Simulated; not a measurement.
# Si4Ho2H4, PBE: a self-consistent calculation at fixed positions

Program: an electronic-structure code (development build), plane waves with its own PAW datasets. The cell is a known structure type with other elements put in, at an estimated volume. It was generated, and needn't be a real material.

## Input

Lengths are in Å, energies in eV and positions fractional. Keys for the starting density, mixing and convergence are left out.

```yaml
crystal:
  lattice:
    - [0.0, 7.39175049, 0.0]
    - [3.69587524, 0.0, 0.0]
    - [1.84793762, 1.84793762, -5.03411627]
  atoms:
    - { symbol: Si, position: [0.19305, 0.3861, 0.2278] }
    - { symbol: Si, position: [0.69305, 0.3861, 0.2278] }
    - { symbol: Si, position: [0.30695, 0.6139, 0.7722] }
    - { symbol: Si, position: [0.80695, 0.6139, 0.7722] }
    - { symbol: Ho, position: [0.0, 0.0, 0.0], spin: 4.0 }
    - { symbol: Ho, position: [0.5, 0.0, 0.0], spin: -4.0 }
    - { symbol: H, position: [0.375, 0.25, 0.5] }
    - { symbol: H, position: [0.875, 0.25, 0.5] }
    - { symbol: H, position: [0.125, 0.75, 0.5] }
    - { symbol: H, position: [0.625, 0.75, 0.5] }
kpoints:
  mp_grid: { grid: [3, 5, 4], shift: [0.0, 0.5, 0.0] }
magnetization:
  spin_polarized: true
scf:
  occupations: { method: fermi_dirac, width: 0.064 }
hamiltonian:
  pseudopotentials: { kind: paw }
  xc: pbe
basis:
  ecutwfc: 420
```

## Result

- Free energy: -25241.2064 eV per cell, -2524.1206 eV per atom (its zero depends on the PAW datasets)
- Energy extrapolated to zero smearing: -25241.1548 eV per cell
- Valence electrons: 62
- k-points at the start of the run: 31
- Spin: collinear
- Total spin moment of the cell: about 0.0 μB

Electrons near each atom are the smooth valence density's integral over a sphere (radii in Å: Si 1.40, Ho 1.40, H 0.66). The spheres may overlap, only waves up to 11 Å⁻¹ are summed, and the values aren't ionic charges. The spin moments are the program's own, from other spheres that don't overlap.

| Atom | Electrons | Spin moment, μB |
|---|---|---|
| Si 1 | 3.36 | 0.00 |
| Si 2 | 3.36 | 0.00 |
| Si 3 | 3.36 | 0.00 |
| Si 4 | 3.36 | 0.00 |
| Ho 5 | 19.07 | 3.57 |
| Ho 6 | 19.07 | -3.57 |
| H 7 | 0.51 | 0.00 |
| H 8 | 0.51 | 0.00 |
| H 9 | 0.51 | 0.00 |
| H 10 | 0.51 | 0.00 |

Long-wave Fourier components of the smooth valence density, as its integral over the cell times exp(-iG·r), in electrons:

| h k l | d, Å | Re | Im |
|---|---|---|---|
| 0 0 1 | 5.034 | 33.2 | 0.00 |
| 2 0 0 | 3.470 | 24.8 | 0.00 |
| 2 0 1 | 3.470 | 24.8 | 0.00 |
| 0 1 0 | 3.470 | 24.8 | 0.00 |
| 0 1 1 | 3.470 | 24.8 | 0.00 |
| 2 1 1 | 2.613 | 24.4 | 0.00 |
| 2 -1 0 | 2.613 | 24.4 | 0.00 |
| 0 0 2 | 2.517 | 24.1 | 0.00 |
| 2 0 -1 | 2.485 | 24.3 | 0.00 |
| 2 0 2 | 2.485 | 24.3 | 0.00 |
| 0 1 2 | 2.485 | 24.3 | 0.00 |
| 0 1 -1 | 2.485 | 24.3 | 0.00 |
| 2 1 0 | 2.320 | 24.1 | 0.00 |
| 2 -1 -1 | 2.320 | 24.1 | 0.00 |

This state isn't known to be the ground state. An open f shell has many self-consistent states, and a run often ends in a higher one.
